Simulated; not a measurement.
# Pb2Ti2O6, r2SCAN: a self-consistent calculation at fixed positions

Program: an electronic-structure code (development build), plane waves with its own PAW datasets. The cell matches entry 2107528 of the Crystallography Open Database, at 1.002 times its volume per atom.

## Input

Lengths are in Å, energies in eV and positions fractional. Keys for the starting density, mixing and convergence are left out.

```yaml
crystal:
  lattice:
    - [3.95259624, 0.0, 4.01843449]
    - [0.0, 3.95259624, 0.0]
    - [3.95259624, 0.0, -4.01843449]
  atoms:
    - { symbol: Pb, position: [0.0, 0.0, 0.0] }
    - { symbol: Pb, position: [0.5, 0.0, 0.5] }
    - { symbol: Ti, position: [0.0115, 0.5, 0.4885] }
    - { symbol: Ti, position: [0.5115, 0.5, 0.9885] }
    - { symbol: O, position: [0.2805, 0.5, 0.2195] }
    - { symbol: O, position: [0.7805, 0.5, 0.7195] }
    - { symbol: O, position: [0.0315, 0.0, 0.4685] }
    - { symbol: O, position: [0.5315, 0.0, 0.9685] }
    - { symbol: O, position: [0.2815, 0.5, 0.7185] }
    - { symbol: O, position: [0.7815, 0.5, 0.2185] }
kpoints:
  mp_grid: { grid: [3, 5, 3], shift: [0.5, 0.0, 0.5] }
magnetization:
  spin_polarized: true
scf:
  occupations: { method: fermi_dirac }
hamiltonian:
  pseudopotentials: { kind: paw }
  xc: r2scan
basis:
  ecutwfc: 500
```

## Result

- Free energy: -32271.6077 eV per cell, -3227.1608 eV per atom (its zero depends on the PAW datasets)
- Energy extrapolated to zero smearing: -32271.6077 eV per cell
- Valence electrons: 88
- k-points at the start of the run: 12
- Spin: collinear, with every site's spin moment under 0.01 μB

Electrons near each atom are the smooth valence density's integral over a sphere (radii in Å: Pb 1.40, Ti 1.40, O 0.95). The spheres may overlap, only waves up to 11 Å⁻¹ are summed, and the values aren't ionic charges.

| Atom | Electrons |
|---|---|
| Pb 1 | 11.77 |
| Pb 2 | 11.77 |
| Ti 3 | 11.79 |
| Ti 4 | 11.79 |
| O 5 | 5.72 |
| O 6 | 5.72 |
| O 7 | 5.73 |
| O 8 | 5.73 |
| O 9 | 5.73 |
| O 10 | 5.73 |

Long-wave Fourier components of the smooth valence density, as its integral over the cell times exp(-iG·r), in electrons:

| h k l | d, Å | Re | Im |
|---|---|---|---|
| 1 0 -1 | 4.018 | -7.69 | 6.50 |
| 0 1 0 | 3.953 | -8.68 | 0.00 |
| 1 0 1 | 3.953 | -8.68 | 0.00 |
| 1 1 -1 | 2.818 | 19.3 | 1.29 |
| 1 -1 -1 | 2.818 | 19.3 | 1.29 |
| 2 0 0 | 2.818 | 19.3 | 1.29 |
| 0 0 2 | 2.818 | 19.3 | -1.29 |
| 1 1 1 | 2.795 | 18.6 | 0.00 |
| 1 -1 1 | 2.795 | 18.6 | 0.00 |
| 0 1 2 | 2.295 | 19.7 | 6.75 |
| 0 1 -2 | 2.295 | 19.7 | -6.75 |
| 2 1 0 | 2.295 | 19.7 | -6.75 |
| 2 -1 0 | 2.295 | 19.7 | -6.75 |
| 2 0 -2 | 2.009 | 30.8 | -15.8 |

This state isn't known to be the ground state.
